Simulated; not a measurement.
# SrZn2Sb2, r2SCAN: a self-consistent calculation at fixed positions

Program: an electronic-structure code (development build), plane waves with its own PAW datasets. The cell is a known structure type with other elements put in, then strained and with its atoms displaced. It was generated, and needn't be a real material.

## Input

Lengths are in Å, energies in eV and positions fractional. Keys for the starting density, mixing and convergence are left out.

```yaml
crystal:
  lattice:
    - [4.78481, -0.113411, -0.016461]
    - [-2.490621, 4.034124, 0.085274]
    - [-0.026776, 0.144706, 7.822008]
  atoms:
    - { symbol: Sr, position: [0.885897, 0.004528, 0.999873] }
    - { symbol: Zn, position: [0.404783, 0.753178, 0.645647] }
    - { symbol: Zn, position: [0.661203, 0.332308, 0.351333] }
    - { symbol: Sb, position: [0.342762, 0.674726, 0.300494] }
    - { symbol: Sb, position: [0.783166, 0.422568, 0.7615] }
kpoints:
  mp_grid: { grid: [5, 5, 3], shift: [0.5, 0.5, 0.5] }
magnetization:
  spin_polarized: false
scf:
  occupations: { method: fermi_dirac }
  lower_state_search: "off"
hamiltonian:
  pseudopotentials: { kind: paw }
  xc: r2scan
basis:
  ecutwfc: 500
```

## Result

- Free energy: -23206.7263 eV per cell, -4641.3453 eV per atom (its zero depends on the PAW datasets)
- Energy extrapolated to zero smearing: -23206.7252 eV per cell
- Valence electrons: 64
- k-points at the start of the run: 38
- Spin: not polarised

Electrons near each atom are the smooth valence density's integral over a sphere (radii in Å: Sr 1.40, Zn 1.40, Sb 1.40). The spheres may overlap, only waves up to 11 Å⁻¹ are summed, and the values aren't ionic charges.

| Atom | Electrons |
|---|---|
| Sr 1 | 8.06 |
| Zn 2 | 11.09 |
| Zn 3 | 11.05 |
| Sb 4 | 13.21 |
| Sb 5 | 13.24 |

Long-wave Fourier components of the smooth valence density, as its integral over the cell times exp(-iG·r), in electrons:

| h k l | d, Å | Re | Im |
|---|---|---|---|
| 0 0 1 | 7.818 | -8.26 | 0.59 |
| 1 -1 0 | 4.186 | -18.4 | 4.80 |
| 1 0 0 | 4.011 | -12.2 | 8.43 |
| 0 1 0 | 3.972 | -13.1 | 5.69 |
| 0 0 2 | 3.909 | -18.6 | 7.84 |
| 1 -1 -1 | 3.729 | 7.13 | 3.20 |
| 1 -1 1 | 3.653 | 15.0 | -1.81 |
| 0 1 1 | 3.596 | 8.60 | -4.99 |
| 1 0 1 | 3.590 | 5.83 | 11.0 |
| 1 0 -1 | 3.548 | 21.1 | 0.25 |
| 0 1 -1 | 3.489 | 9.05 | -3.38 |
| 1 -1 -2 | 2.893 | 4.56 | 6.35 |
| 0 1 2 | 2.840 | 26.8 | -9.72 |
| 1 -1 2 | 2.822 | 24.1 | 1.32 |

This state isn't known to be the ground state.
